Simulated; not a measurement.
# O2Na2H2, PBE: a self-consistent calculation at fixed positions

Program: an electronic-structure code (development build), plane waves with its own PAW datasets. The cell matches entry 8104275 of the Crystallography Open Database, at 1.032 times its volume per atom.

## Input

Lengths are in Å, energies in eV and positions fractional. Keys for the starting density, mixing and convergence are left out.

```yaml
crystal:
  lattice:
    - [3.470779, 0.0, 0.0]
    - [0.0, 3.464715, 0.0]
    - [1.390282, 0.0, 5.769326]
  atoms:
    - { symbol: O, position: [0.937, 0.25, 0.227] }
    - { symbol: O, position: [0.063, 0.75, 0.773] }
    - { symbol: Na, position: [0.491, 0.25, 0.829] }
    - { symbol: Na, position: [0.509, 0.75, 0.171] }
    - { symbol: H, position: [0.668, 0.25, 0.386] }
    - { symbol: H, position: [0.332, 0.75, 0.614] }
kpoints:
  mp_grid: { grid: [5, 5, 3], shift: [0.0, 0.0, 0.5] }
magnetization:
  spin_polarized: false
scf:
  occupations: { method: fermi_dirac, width: 0.094 }
  lower_state_search: "off"
hamiltonian:
  pseudopotentials: { kind: paw }
  xc: pbe
basis:
  ecutwfc: 420
```

## Result

- Free energy: -4140.1399 eV per cell, -690.0233 eV per atom (its zero depends on the PAW datasets)
- Energy extrapolated to zero smearing: -4140.1399 eV per cell
- Valence electrons: 32
- k-points at the start of the run: 24
- Spin: not polarised

Electrons near each atom are the smooth valence density's integral over a sphere (radii in Å: O 0.95, Na 1.40, H 0.66). The spheres may overlap, only waves up to 11 Å⁻¹ are summed, and the values aren't ionic charges.

| Atom | Electrons |
|---|---|
| O 1 | 5.61 |
| O 2 | 5.61 |
| Na 3 | 8.35 |
| Na 4 | 8.35 |
| H 5 | 0.72 |
| H 6 | 0.72 |

Long-wave Fourier components of the smooth valence density, as its integral over the cell times exp(-iG·r), in electrons:

| h k l | d, Å | Re | Im |
|---|---|---|---|
| 0 0 1 | 5.769 | 8.08 | 0.00 |
| 1 0 0 | 3.374 | -5.25 | 0.00 |
| 1 0 1 | 3.265 | 0.14 | 0.00 |
| 0 1 1 | 2.970 | 2.10 | 0.00 |
| 0 1 -1 | 2.970 | -2.10 | 0.00 |
| 0 0 2 | 2.885 | -15.7 | 0.00 |
| 1 0 -1 | 2.654 | -9.01 | 0.00 |
| 1 0 2 | 2.501 | 0.62 | 0.00 |
| 1 1 0 | 2.417 | 2.98 | 0.00 |
| 1 -1 0 | 2.417 | -2.98 | 0.00 |
| 1 1 1 | 2.376 | -17.2 | 0.00 |
| 1 -1 1 | 2.376 | 17.2 | 0.00 |
| 0 1 2 | 2.217 | 8.44 | 0.00 |
| 0 1 -2 | 2.217 | -8.44 | 0.00 |

This state isn't known to be the ground state.
